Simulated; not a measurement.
# Te4In4Br4, r2SCAN: a self-consistent calculation at fixed positions

Program: an electronic-structure code (development build), plane waves with its own PAW datasets. The cell matches entry 1524712 of the Crystallography Open Database, at 1.050 times its volume per atom.

## Input

Lengths are in Å, energies in eV and positions fractional. Keys for the starting density, mixing and convergence are left out.

```yaml
crystal:
  lattice:
    - [7.4696996, 0.0, 0.0]
    - [0.0, 7.70039644, 0.0]
    - [-3.92953964, 0.0, 7.51331858]
  atoms:
    - { symbol: Te, position: [0.2172, 0.1308, 0.4414] }
    - { symbol: Te, position: [0.7828, 0.6308, 0.0586] }
    - { symbol: Te, position: [0.7828, 0.8692, 0.5586] }
    - { symbol: Te, position: [0.2172, 0.3692, 0.9414] }
    - { symbol: In, position: [0.9756, 0.3006, 0.1181] }
    - { symbol: In, position: [0.0244, 0.8006, 0.3819] }
    - { symbol: In, position: [0.0244, 0.6994, 0.8819] }
    - { symbol: In, position: [0.9756, 0.1994, 0.6181] }
    - { symbol: Br, position: [0.6833, 0.1026, 0.9163] }
    - { symbol: Br, position: [0.3167, 0.6026, 0.5837] }
    - { symbol: Br, position: [0.3167, 0.8974, 0.0837] }
    - { symbol: Br, position: [0.6833, 0.3974, 0.4163] }
kpoints:
  mp_grid: { grid: [3, 3, 3], shift: [0.5, 0.0, 0.5] }
magnetization:
  spin_polarized: false
scf:
  occupations: { method: methfessel_paxton, width: 0.019 }
  lower_state_search: "off"
hamiltonian:
  pseudopotentials: { kind: paw }
  xc: r2scan
basis:
  ecutwfc: 500
```

## Result

- Free energy: -61606.6320 eV per cell, -5133.8860 eV per atom (its zero depends on the PAW datasets)
- Energy extrapolated to zero smearing: -61606.6320 eV per cell
- Valence electrons: 144
- k-points at the start of the run: 10
- Spin: not polarised

Electrons near each atom are the smooth valence density's integral over a sphere (radii in Å: Te 1.40, In 1.40, Br 1.40). The spheres may overlap, only waves up to 11 Å⁻¹ are summed, and the values aren't ionic charges.

| Atom | Electrons |
|---|---|
| Te 1 | 14.09 |
| Te 2 | 14.09 |
| Te 3 | 14.09 |
| Te 4 | 14.09 |
| In 5 | 11.38 |
| In 6 | 11.38 |
| In 7 | 11.38 |
| In 8 | 11.38 |
| Br 9 | 6.08 |
| Br 10 | 6.08 |
| Br 11 | 6.08 |
| Br 12 | 6.08 |

Long-wave Fourier components of the smooth valence density, as the integral over the cell of the density times exp(-iG·r), in electrons:

| h k l | d, Å | Re | Im |
|---|---|---|---|
| 1 0 0 | 6.619 | 46.3 | 0.00 |
| 0 1 1 | 5.378 | -28.4 | 0.00 |
| 0 1 -1 | 5.378 | -28.4 | 0.00 |
| 1 1 -1 | 5.079 | -0.61 | 0.00 |
| 1 -1 -1 | 5.079 | -0.61 | 0.00 |
| 1 1 0 | 5.019 | -19.6 | 0.00 |
| 1 -1 0 | 5.019 | 19.6 | 0.00 |
| 1 0 -2 | 4.210 | -15.9 | 0.00 |
| 0 2 0 | 3.850 | -27.7 | 0.00 |
| 0 0 2 | 3.757 | 44.1 | 0.00 |
| 1 1 -2 | 3.694 | 13.0 | 0.00 |
| 1 -1 -2 | 3.694 | -13.0 | 0.00 |
| 1 1 1 | 3.626 | -35.2 | 0.00 |
| 1 -1 1 | 3.626 | -35.2 | 0.00 |

This state isn't known to be the ground state.
